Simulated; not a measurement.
# Ga4Sc2, r2SCAN: a self-consistent calculation at fixed positions

Program: an electronic-structure code (development build), plane waves with its own PAW datasets. The cell is strained, with displaced atoms. It was generated, and needn't be a real material.

## Input

Lengths are in Å, energies in eV and positions fractional. Keys for the starting density, mixing and convergence are left out.

```yaml
crystal:
  lattice:
    - [-2.09972, 3.380734, 3.992046]
    - [4.208449, -0.030658, 0.030335]
    - [2.050742, 3.341343, -3.984747]
  atoms:
    - { symbol: Ga, position: [0.203194, 0.171755, 0.874874] }
    - { symbol: Ga, position: [0.611724, 0.174735, 0.289559] }
    - { symbol: Ga, position: [0.795227, 0.845804, 0.118853] }
    - { symbol: Ga, position: [0.374496, 0.843249, 0.706452] }
    - { symbol: Sc, position: [0.796695, 0.557476, 0.695039] }
    - { symbol: Sc, position: [0.185553, 0.44368, 0.300746] }
kpoints:
  mp_grid: { grid: [4, 5, 4], shift: [0.5, 0.0, 0.0] }
magnetization:
  spin_polarized: false
scf:
  occupations: { method: fermi_dirac }
  lower_state_search: "off"
hamiltonian:
  pseudopotentials: { kind: paw }
  xc: r2scan
basis:
  ecutwfc: 500
```

## Result

- Free energy: -19445.9344 eV per cell, -3240.9891 eV per atom (its zero depends on the PAW datasets)
- Energy extrapolated to zero smearing: -19445.8834 eV per cell
- Valence electrons: 74
- k-points at the start of the run: 40
- Spin: not polarised

Electrons near each atom are the smooth valence density's integral over a sphere (radii in Å: Ga 1.40, Sc 1.40). The spheres may overlap, only waves up to 11 Å⁻¹ are summed, and the values aren't ionic charges.

| Atom | Electrons |
|---|---|
| Ga 1 | 12.20 |
| Ga 2 | 12.18 |
| Ga 3 | 12.19 |
| Ga 4 | 12.19 |
| Sc 5 | 9.41 |
| Sc 6 | 9.42 |

Long-wave Fourier components of the smooth valence density, as its integral over the cell times exp(-iG·r), in electrons:

| h k l | d, Å | Re | Im |
|---|---|---|---|
| 1 0 0 | 5.154 | -4.08 | -0.35 |
| 0 0 1 | 5.142 | 4.65 | 0.17 |
| 1 0 -1 | 4.003 | -7.29 | 0.36 |
| 0 1 0 | 3.747 | 6.91 | -1.12 |
| 1 -1 -1 | 3.703 | 7.23 | 0.72 |
| 1 -1 0 | 3.590 | 0.40 | -0.73 |
| 0 1 1 | 3.543 | -0.31 | 0.16 |
| 1 0 1 | 3.361 | 19.4 | 0.38 |
| 0 1 -1 | 2.688 | 15.5 | -0.68 |
| 1 1 0 | 2.671 | -15.1 | 0.14 |
| 2 -1 -1 | 2.658 | -15.2 | -0.82 |
| 1 -1 -2 | 2.636 | 14.6 | 1.01 |
| 2 0 0 | 2.577 | -20.8 | -0.94 |
| 0 0 2 | 2.571 | -22.3 | -0.56 |

This state isn't known to be the ground state.
